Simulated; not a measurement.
# SbBa2O6Nd, a composed functional: a self-consistent calculation at fixed positions

Program: an electronic-structure code (development build), plane waves with its own PAW datasets. The cell is strained, with displaced atoms. It was generated, and needn't be a real material.

## Input

Lengths are in Å, energies in eV and positions fractional. Keys for the starting density, mixing and convergence are left out.

```yaml
crystal:
  lattice:
    - [0.056723, 4.313639, 4.259622]
    - [4.25956, 0.159225, 4.157121]
    - [4.518167, 4.469743, -0.099382]
  atoms:
    - { symbol: Sb, position: [0.996551, 0.008614, 0.992761] }
    - { symbol: Ba, position: [0.25379, 0.258053, 0.23667] }
    - { symbol: Ba, position: [0.740475, 0.757197, 0.750763] }
    - { symbol: O, position: [0.764958, 0.237976, 0.226171] }
    - { symbol: O, position: [0.234057, 0.772879, 0.224021] }
    - { symbol: O, position: [0.234085, 0.770889, 0.748869] }
    - { symbol: O, position: [0.766664, 0.219287, 0.778859] }
    - { symbol: O, position: [0.22313, 0.241096, 0.773572] }
    - { symbol: O, position: [0.78374, 0.755877, 0.230081] }
    - { symbol: Nd, position: [0.498118, 0.515139, 0.49358] }
kpoints:
  mp_grid: { grid: [4, 4, 4], shift: [0.0, 0.5, 0.5] }
magnetization:
  spin_polarized: false
scf:
  occupations: { method: fermi_dirac, width: 0.0326 }
  lower_state_search: standard
hamiltonian:
  pseudopotentials: { kind: paw }
  xc: { exchange: r2scan, correlation: pbesol }
basis:
  ecutwfc: 500
```

## Result

- Free energy: -29243.2369 eV per cell, -2924.3237 eV per atom (its zero depends on the PAW datasets)
- Energy extrapolated to zero smearing: -29243.2209 eV per cell
- Valence electrons: 85
- k-points at the start of the run: 32
- Spin: not polarised

Electrons near each atom are the smooth valence density's integral over a sphere (radii in Å: Sb 1.40, Ba 1.40, O 0.95, Nd 1.40). The spheres may overlap, only waves up to 11 Å⁻¹ are summed, and the values aren't ionic charges.

| Atom | Electrons |
|---|---|
| Sb 1 | 13.88 |
| Ba 2 | 7.32 |
| Ba 3 | 7.32 |
| O 4 | 5.74 |
| O 5 | 5.74 |
| O 6 | 5.73 |
| O 7 | 5.79 |
| O 8 | 5.77 |
| O 9 | 5.78 |
| Nd 10 | 11.68 |

Long-wave Fourier components of the smooth valence density, as its integral over the cell times exp(-iG·r), in electrons:

| h k l | d, Å | Re | Im |
|---|---|---|---|
| 0 0 1 | 5.170 | 6.36 | 0.15 |
| 1 1 1 | 5.014 | 4.71 | 0.60 |
| 1 0 0 | 4.932 | 5.33 | 0.07 |
| 0 1 0 | 4.777 | 5.05 | 0.33 |
| 0 1 1 | 4.348 | 19.9 | -0.91 |
| 1 0 1 | 4.304 | 20.1 | 1.22 |
| 1 1 0 | 4.255 | 20.0 | -0.69 |
| 1 1 2 | 3.176 | 14.5 | -0.74 |
| 1 0 -1 | 3.115 | 14.2 | 0.29 |
| 2 1 1 | 3.031 | 13.6 | 1.11 |
| 0 1 -1 | 3.021 | 13.5 | -3.85 |
| 1 2 1 | 2.972 | 12.8 | -1.28 |
| 1 -1 0 | 2.953 | 12.9 | 1.46 |
| 0 1 2 | 2.704 | 3.16 | 0.10 |

This state isn't known to be the ground state.
